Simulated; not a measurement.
# Au4Lu4Si4, a composed functional: a self-consistent calculation at fixed positions

Program: an electronic-structure code (development build), plane waves with its own PAW datasets. The cell is a known structure type with other elements put in, at an estimated volume. It was generated, and needn't be a real material.

## Input

Lengths are in Å, energies in eV and positions fractional. Keys for the starting density, mixing and convergence are left out.

```yaml
crystal:
  lattice:
    - [6.868415, 0.0, 0.0]
    - [0.0, 4.31936, 0.0]
    - [0.0, 0.0, 7.755624]
  atoms:
    - { symbol: Au, position: [0.338, 0.25, 0.43821] }
    - { symbol: Au, position: [0.162, 0.75, 0.93821] }
    - { symbol: Au, position: [0.838, 0.25, 0.06179] }
    - { symbol: Au, position: [0.662, 0.75, 0.56179] }
    - { symbol: Lu, position: [0.9902, 0.25, 0.6899] }
    - { symbol: Lu, position: [0.5098, 0.75, 0.1899] }
    - { symbol: Lu, position: [0.4902, 0.25, 0.8101] }
    - { symbol: Lu, position: [0.0098, 0.75, 0.3101] }
    - { symbol: Si, position: [0.2118, 0.25, 0.1152] }
    - { symbol: Si, position: [0.2882, 0.75, 0.6152] }
    - { symbol: Si, position: [0.7118, 0.25, 0.3848] }
    - { symbol: Si, position: [0.7882, 0.75, 0.8848] }
kpoints:
  mp_grid: { grid: [3, 4, 3], shift: [0.0, 0.0, 0.5] }
magnetization:
  spin_polarized: false
scf:
  occupations: { method: fermi_dirac }
  lower_state_search: "off"
hamiltonian:
  pseudopotentials: { kind: paw }
  xc: { exchange: r2scan, correlation: pbe }
basis:
  ecutwfc: 500
```

## Result

- Free energy: -114177.7334 eV per cell, -9514.8111 eV per atom (its zero depends on the PAW datasets)
- Energy extrapolated to zero smearing: -114177.6849 eV per cell
- Valence electrons: 192
- k-points at the start of the run: 12
- Spin: not polarised

Electrons near each atom are the smooth valence density's integral over a sphere (radii in Å: Au 1.40, Lu 1.40, Si 1.40). The spheres may overlap, only waves up to 11 Å⁻¹ are summed, and the values aren't ionic charges.

| Atom | Electrons |
|---|---|
| Au 1 | 18.05 |
| Au 2 | 18.05 |
| Au 3 | 18.05 |
| Au 4 | 18.05 |
| Lu 5 | 22.83 |
| Lu 6 | 22.83 |
| Lu 7 | 22.83 |
| Lu 8 | 22.83 |
| Si 9 | 3.51 |
| Si 10 | 3.51 |
| Si 11 | 3.51 |
| Si 12 | 3.51 |

Long-wave Fourier components of the smooth valence density, as the integral over the cell of the density times exp(-iG·r), in electrons:

| h k l | d, Å | Re | Im |
|---|---|---|---|
| 1 0 1 | 5.142 | 1.18 | 0.00 |
| 1 0 -1 | 5.142 | 1.18 | 0.00 |
| 0 0 2 | 3.878 | -15.6 | 0.00 |
| 0 1 1 | 3.774 | 45.7 | 0.00 |
| 0 1 -1 | 3.774 | -45.7 | 0.00 |
| 2 0 0 | 3.434 | 44.4 | 0.00 |
| 1 0 2 | 3.377 | 28.0 | 0.00 |
| 1 0 -2 | 3.377 | -28.0 | 0.00 |
| 1 1 1 | 3.307 | 34.3 | 0.00 |
| 1 1 -1 | 3.307 | 34.3 | 0.00 |
| 1 -1 1 | 3.307 | -34.3 | 0.00 |
| 1 -1 -1 | 3.307 | -34.3 | 0.00 |
| 2 0 1 | 3.140 | 6.91 | 0.00 |
| 2 0 -1 | 3.140 | -6.91 | 0.00 |

This state isn't known to be the ground state.
